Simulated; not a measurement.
# Nb4Co4Ag8, PBE: a self-consistent calculation at fixed positions

Program: an electronic-structure code (development build), plane waves with its own PAW datasets. The cell is a known structure type with other elements put in, at an estimated volume. It was generated, and needn't be a real material.

## Input

Lengths are in Å, energies in eV and positions fractional. Keys for the starting density, mixing and convergence are left out.

```yaml
crystal:
  lattice:
    - [7.097676, 0.0, 0.0]
    - [3.548838, -6.532307, 0.0]
    - [0.0, 0.0, -5.646455]
  atoms:
    - { symbol: Nb, position: [0.7968, 0.0, 0.0] }
    - { symbol: Nb, position: [0.7032, 0.0, 0.5] }
    - { symbol: Nb, position: [0.2032, 0.0, 0.0] }
    - { symbol: Nb, position: [0.2968, 0.0, 0.5] }
    - { symbol: Co, position: [0.4413, 0.1174, 0.8527] }
    - { symbol: Co, position: [0.0587, 0.8826, 0.3527] }
    - { symbol: Co, position: [0.5587, 0.8826, 0.1473] }
    - { symbol: Co, position: [0.9413, 0.1174, 0.6473] }
    - { symbol: Ag, position: [0.5893, 0.3214, 0.75] }
    - { symbol: Ag, position: [0.9107, 0.6786, 0.25] }
    - { symbol: Ag, position: [0.4107, 0.6786, 0.25] }
    - { symbol: Ag, position: [0.0893, 0.3214, 0.75] }
    - { symbol: Ag, position: [0.1127, 0.7746, 0.7482] }
    - { symbol: Ag, position: [0.3873, 0.2254, 0.2482] }
    - { symbol: Ag, position: [0.8873, 0.2254, 0.2518] }
    - { symbol: Ag, position: [0.6127, 0.7746, 0.7518] }
kpoints:
  mp_grid: { grid: [3, 3, 3], shift: [0.0, 0.5, 0.0] }
magnetization:
  spin_polarized: false
scf:
  occupations: { method: methfessel_paxton, width: 0.1242 }
  lower_state_search: "off"
hamiltonian:
  pseudopotentials: { kind: paw }
  xc: pbe
basis:
  ecutwfc: 420
```

## Result

- Free energy: -99419.5246 eV per cell, -6213.7203 eV per atom (its zero depends on the PAW datasets)
- Energy extrapolated to zero smearing: -99419.5225 eV per cell
- Valence electrons: 272
- k-points at the start of the run: 8
- Spin: not polarised

Electrons near each atom are the smooth valence density's integral over a sphere (radii in Å: Nb 1.40, Co 1.39, Ag 1.40). The spheres may overlap, only waves up to 11 Å⁻¹ are summed, and the values aren't ionic charges.

| Atom | Electrons |
|---|---|
| Nb 1 | 11.97 |
| Nb 2 | 11.97 |
| Nb 3 | 11.97 |
| Nb 4 | 11.97 |
| Co 5 | 17.92 |
| Co 6 | 17.92 |
| Co 7 | 17.92 |
| Co 8 | 17.92 |
| Ag 9 | 18.38 |
| Ag 10 | 18.38 |
| Ag 11 | 18.38 |
| Ag 12 | 18.38 |
| Ag 13 | 18.50 |
| Ag 14 | 18.50 |
| Ag 15 | 18.50 |
| Ag 16 | 18.50 |

Long-wave Fourier components of the smooth valence density, as its integral over the cell times exp(-iG·r), in electrons:

| h k l | d, Å | Re | Im |
|---|---|---|---|
| 0 1 0 | 6.532 | 72.2 | 0.00 |
| 0 1 1 | 4.272 | 26.0 | 0.00 |
| 0 1 -1 | 4.272 | -26.0 | 0.00 |
| 1 0 1 | 4.186 | -22.4 | 0.00 |
| 1 0 -1 | 4.186 | -22.4 | 0.00 |
| 1 1 1 | 4.186 | -22.4 | 0.00 |
| 1 1 -1 | 4.186 | -22.4 | 0.00 |
| 2 1 0 | 3.549 | 27.9 | 0.00 |
| 0 2 0 | 3.266 | -49.4 | 0.00 |
| 2 0 0 | 3.118 | 44.9 | 0.00 |
| 2 2 0 | 3.118 | 44.9 | 0.00 |
| 1 -1 1 | 3.102 | -5.50 | 0.00 |
| 1 -1 -1 | 3.102 | -5.50 | 0.00 |
| 1 2 1 | 3.102 | -5.50 | 0.00 |

This state isn't known to be the ground state.
